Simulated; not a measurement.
# Te4Os, PBEsol with spin-orbit coupling: a self-consistent calculation at fixed positions

Program: an electronic-structure code (development build), plane waves with its own PAW datasets. The cell is a known structure type with other elements put in, at an estimated volume. It was generated, and needn't be a real material.

## Input

Lengths are in Å, energies in eV and positions fractional. Keys for the starting density, mixing and convergence are left out.

```yaml
crystal:
  lattice:
    - [4.233246, 4.445202, 0.0]
    - [4.233246, -4.445202, 0.0]
    - [0.0, 0.0, -3.801326]
  atoms:
    - { symbol: Te, position: [0.1894, 0.8106, 0.5] }
    - { symbol: Te, position: [0.8106, 0.1894, 0.5] }
    - { symbol: Os, position: [0.0, 0.0, 0.0] }
    - { symbol: Te, position: [0.2852, 0.2852, 0.0] }
    - { symbol: Te, position: [0.7148, 0.7148, 0.0] }
kpoints:
  mp_grid: { grid: [3, 3, 5], shift: [0.0, 0.0, 0.5] }
magnetization:
  noncollinear: true
  spin_orbit: true
scf:
  occupations: { method: fermi_dirac, width: 0.0171 }
hamiltonian:
  pseudopotentials: { kind: paw_fr }
  xc: pbesol
basis:
  ecutwfc: 420
```

## Result

- Free energy: -38894.2836 eV per cell, -7778.8567 eV per atom (its zero depends on the PAW datasets)
- Energy extrapolated to zero smearing: -38894.2796 eV per cell
- Valence electrons: 80
- k-points at the start of the run: 12
- Spin: spinor wavefunctions, with every site's spin moment under 0.01 μB

Electrons near each atom are the smooth valence density's integral over a sphere (radii in Å: Te 1.40, Os 1.40). The spheres may overlap, only waves up to 11 Å⁻¹ are summed, and the values aren't ionic charges.

| Atom | Electrons |
|---|---|
| Te 1 | 14.17 |
| Te 2 | 14.17 |
| Os 3 | 15.50 |
| Te 4 | 14.12 |
| Te 5 | 14.12 |

Long-wave Fourier components of the smooth valence density, as its integral over the cell times exp(-iG·r), in electrons:

| h k l | d, Å | Re | Im |
|---|---|---|---|
| 0 1 0 | 6.131 | 18.0 | 0.00 |
| 1 0 0 | 6.131 | 18.0 | 0.00 |
| 1 -1 0 | 4.445 | 18.9 | 0.00 |
| 1 1 0 | 4.233 | 14.1 | 0.00 |
| 0 0 1 | 3.801 | 11.1 | 0.00 |
| 0 1 1 | 3.231 | -1.90 | 0.00 |
| 0 1 -1 | 3.231 | -1.90 | 0.00 |
| 1 0 1 | 3.231 | -1.90 | 0.00 |
| 1 0 -1 | 3.231 | -1.90 | 0.00 |
| 0 2 0 | 3.066 | -21.6 | 0.00 |
| 2 0 0 | 3.066 | -21.6 | 0.00 |
| 1 -1 1 | 2.889 | 39.9 | 0.00 |
| 1 -1 -1 | 2.889 | 39.9 | 0.00 |
| 1 1 1 | 2.828 | -25.2 | 0.00 |

This state isn't known to be the ground state.
